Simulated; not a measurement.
# Cr2I4, PBE with spin-orbit coupling: a self-consistent calculation at fixed positions

Program: an electronic-structure code (development build), plane waves with its own PAW datasets. The cell is a crystal's, with a point defect. It was generated, and needn't be a real material.

## Input

Lengths are in Å, energies in eV and positions fractional. Keys for the starting density, mixing and convergence are left out.

```yaml
crystal:
  lattice:
    - [0.031973, 0.000728, 6.00798]
    - [6.050204, -0.002528, 0.03192]
    - [3.006742, 5.705916, -2.987347]
  atoms:
    - { symbol: Cr, position: [0.127892, 0.098837, 0.242391] }
    - { symbol: I, position: [0.853404, 0.911683, 0.749363] }
    - { symbol: I, position: [0.379841, 0.34722, 0.759882] }
    - { symbol: I, position: [0.615252, 0.639305, 0.228188] }
    - { symbol: Cr, position: [0.256067, 0.996106, 0.994348] }
    - { symbol: I, position: [0.77407, 0.981774, 0.003694] }
kpoints:
  mp_grid: { grid: [4, 4, 3], shift: [0.0, 0.5, 0.5] }
magnetization:
  noncollinear: true
  spin_orbit: true
scf:
  occupations: { method: fermi_dirac }
hamiltonian:
  pseudopotentials: { kind: paw_fr }
  xc: pbe
basis:
  ecutwfc: 420
```

## Result

- Free energy: -36805.1127 eV per cell, -6134.1854 eV per atom (its zero depends on the PAW datasets)
- Energy extrapolated to zero smearing: -36804.9190 eV per cell
- Valence electrons: 96
- k-points at the start of the run: 24
- Spin: spinor wavefunctions, with every site's spin moment under 0.01 μB

Electrons near each atom are the smooth valence density's integral over a sphere (radii in Å: Cr 1.40, I 1.40). The spheres may overlap, only waves up to 11 Å⁻¹ are summed, and the values aren't ionic charges.

| Atom | Electrons |
|---|---|
| Cr 1 | 13.07 |
| I 2 | 15.48 |
| I 3 | 15.27 |
| I 4 | 15.30 |
| Cr 5 | 13.63 |
| I 6 | 15.76 |

Long-wave Fourier components of the smooth valence density, as its integral over the cell times exp(-iG·r), in electrons:

| h k l | d, Å | Re | Im |
|---|---|---|---|
| 0 0 1 | 5.707 | 30.1 | 2.27 |
| 0 1 0 | 5.347 | 30.6 | 1.56 |
| 0 1 1 | 5.344 | 32.7 | 5.18 |
| 1 0 0 | 5.317 | -2.27 | 3.80 |
| 1 0 -1 | 5.316 | 0.17 | 1.50 |
| 1 1 0 | 4.286 | 1.14 | 2.94 |
| 1 -1 -1 | 4.240 | 7.17 | 0.15 |
| 1 1 -1 | 3.428 | 42.9 | 1.29 |
| 1 1 1 | 3.426 | -42.5 | -2.55 |
| 1 -1 0 | 3.405 | 44.5 | 2.08 |
| 1 -1 -2 | 3.403 | -41.2 | 2.17 |
| 0 1 -1 | 3.222 | 13.8 | -0.13 |
| 0 1 2 | 3.220 | 18.6 | 2.46 |
| 1 0 1 | 3.215 | -0.57 | 0.52 |

A later search on this cell and these settings reached a state 378 meV per atom lower, so the state above isn't the ground state.
